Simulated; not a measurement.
# Si5Ag4Li6, r2SCAN: a self-consistent calculation at fixed positions

Program: an electronic-structure code (development build), plane waves with its own PAW datasets. The cell is a crystal's, with a point defect. It was generated, and needn't be a real material.

## Input

Lengths are in Å, energies in eV and positions fractional. Keys for the starting density, mixing and convergence are left out.

```yaml
crystal:
  lattice:
    - [5.99487, -0.001906, 0.01202]
    - [-0.001906, 5.961432, 0.021909]
    - [0.012237, 0.022303, 6.064819]
  atoms:
    - { symbol: Si, position: [0.280714, 0.268342, 0.265503] }
    - { symbol: Si, position: [0.24945, 0.270725, 0.730091] }
    - { symbol: Si, position: [0.742731, 0.721094, 0.767346] }
    - { symbol: Si, position: [0.763551, 0.749834, 0.234016] }
    - { symbol: Ag, position: [0.993876, 0.988456, 0.015962] }
    - { symbol: Ag, position: [0.452473, 0.004675, 0.524606] }
    - { symbol: Ag, position: [0.506397, 0.547017, 0.991057] }
    - { symbol: Ag, position: [0.012334, 0.520938, 0.475168] }
    - { symbol: Li, position: [0.916243, 0.03034, 0.509122] }
    - { symbol: Li, position: [0.492774, 0.010935, 0.937348] }
    - { symbol: Li, position: [0.456015, 0.526357, 0.514147] }
    - { symbol: Li, position: [0.994594, 0.55035, 0.055531] }
    - { symbol: Si, position: [0.751919, 0.216335, 0.726361] }
    - { symbol: Li, position: [0.818418, 0.248604, 0.230237] }
    - { symbol: Li, position: [0.202363, 0.736666, 0.763594] }
kpoints:
  mp_grid: { grid: [3, 3, 3], shift: [0.5, 0.5, 0.0] }
magnetization:
  spin_polarized: false
scf:
  occupations: { method: fermi_dirac }
  lower_state_search: "off"
hamiltonian:
  pseudopotentials: { kind: paw }
  xc: r2scan
basis:
  ecutwfc: 500
```

## Result

- Free energy: -34838.0322 eV per cell, -2322.5355 eV per atom (its zero depends on the PAW datasets)
- Energy extrapolated to zero smearing: -34837.9493 eV per cell
- Valence electrons: 114
- k-points at the start of the run: 14
- Spin: not polarised

Electrons near each atom are the smooth valence density's integral over a sphere (radii in Å: Si 1.40, Ag 1.40, Li 1.40). The spheres may overlap, only waves up to 11 Å⁻¹ are summed, and the values aren't ionic charges.

| Atom | Electrons |
|---|---|
| Si 1 | 3.31 |
| Si 2 | 3.38 |
| Si 3 | 3.54 |
| Si 4 | 3.52 |
| Ag 5 | 18.34 |
| Ag 6 | 18.37 |
| Ag 7 | 18.42 |
| Ag 8 | 18.37 |
| Li 9 | 3.32 |
| Li 10 | 3.14 |
| Li 11 | 3.09 |
| Li 12 | 3.26 |
| Si 13 | 3.36 |
| Li 14 | 3.05 |
| Li 15 | 3.09 |

Long-wave Fourier components of the smooth valence density, as its integral over the cell times exp(-iG·r), in electrons:

| h k l | d, Å | Re | Im |
|---|---|---|---|
| 0 0 1 | 6.065 | 0.01 | 2.53 |
| 1 0 0 | 5.995 | 1.89 | -1.58 |
| 0 1 0 | 5.961 | 0.14 | 5.60 |
| 1 0 1 | 4.272 | 2.37 | -1.94 |
| 0 1 1 | 4.267 | -1.28 | 9.51 |
| 1 0 -1 | 4.255 | -2.83 | 15.8 |
| 0 1 -1 | 4.236 | 2.21 | 2.01 |
| 1 -1 0 | 4.229 | 1.83 | -0.40 |
| 1 1 0 | 4.226 | -2.18 | -1.56 |
| 1 1 1 | 3.480 | 46.4 | -1.65 |
| 1 -1 -1 | 3.473 | 46.1 | 7.08 |
| 1 -1 1 | 3.465 | 47.3 | 3.01 |
| 1 1 -1 | 3.454 | 45.4 | -3.85 |
| 0 0 2 | 3.032 | 46.5 | -2.03 |

This state isn't known to be the ground state.
